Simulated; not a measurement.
# H2La2, a composed functional: a self-consistent calculation at fixed positions

Program: an electronic-structure code (development build), plane waves with its own PAW datasets. The cell is a known structure type with other elements put in, at an estimated volume. It was generated, and needn't be a real material.

## Input

Lengths are in Å, energies in eV and positions fractional. Keys for the starting density, mixing and convergence are left out.

```yaml
crystal:
  lattice:
    - [-2.352373, 3.111935, 3.500476]
    - [4.704747, 0.0, 0.0]
    - [2.352373, 3.111935, -3.500476]
  atoms:
    - { symbol: H, position: [0.1269, 0.0, 0.1269] }
    - { symbol: H, position: [0.8731, 0.0, 0.8731] }
    - { symbol: La, position: [0.736, 0.236, 0.264] }
    - { symbol: La, position: [0.264, 0.764, 0.736] }
kpoints:
  mp_grid: { grid: [4, 5, 4], shift: [0.0, 0.5, 0.0] }
magnetization:
  spin_polarized: false
scf:
  occupations: { method: fermi_dirac, width: 0.0237 }
  lower_state_search: "off"
hamiltonian:
  pseudopotentials: { kind: paw }
  xc: { exchange: { rpw86: 0.36, rpbe: 0.64 }, correlation: lda }
basis:
  ecutwfc: 420
```

## Result

- Free energy: -12715.7258 eV per cell, -3178.9315 eV per atom (its zero depends on the PAW datasets)
- Energy extrapolated to zero smearing: -12715.7199 eV per cell
- Valence electrons: 24
- k-points at the start of the run: 27
- Spin: not polarised

Electrons near each atom are the smooth valence density's integral over a sphere (radii in Å: H 0.66, La 1.40). The spheres may overlap, only waves up to 11 Å⁻¹ are summed, and the values aren't ionic charges.

| Atom | Electrons |
|---|---|
| H 1 | 0.60 |
| H 2 | 0.60 |
| La 3 | 8.21 |
| La 4 | 8.21 |

Long-wave Fourier components of the smooth valence density, as its integral over the cell times exp(-iG·r), in electrons:

| h k l | d, Å | Re | Im |
|---|---|---|---|
| 0 0 1 | 4.652 | -0.06 | 0.00 |
| 1 0 0 | 4.652 | -0.06 | 0.00 |
| 0 1 0 | 3.905 | 2.67 | 0.00 |
| 1 -1 -1 | 3.905 | 2.67 | 0.00 |
| 1 -1 0 | 3.753 | -9.79 | 0.00 |
| 0 1 1 | 3.753 | -9.79 | 0.00 |
| 1 0 -1 | 3.501 | -7.93 | 0.00 |
| 1 0 1 | 3.112 | 8.30 | 0.00 |
| 0 1 -1 | 2.560 | 6.71 | 0.00 |
| 1 -1 -2 | 2.560 | 6.70 | 0.00 |
| 2 -1 -1 | 2.560 | 6.70 | 0.00 |
| 1 1 0 | 2.560 | 6.71 | 0.00 |
| 0 1 2 | 2.434 | 0.34 | 0.00 |
| 1 -1 1 | 2.434 | 0.34 | 0.00 |

This state isn't known to be the ground state.
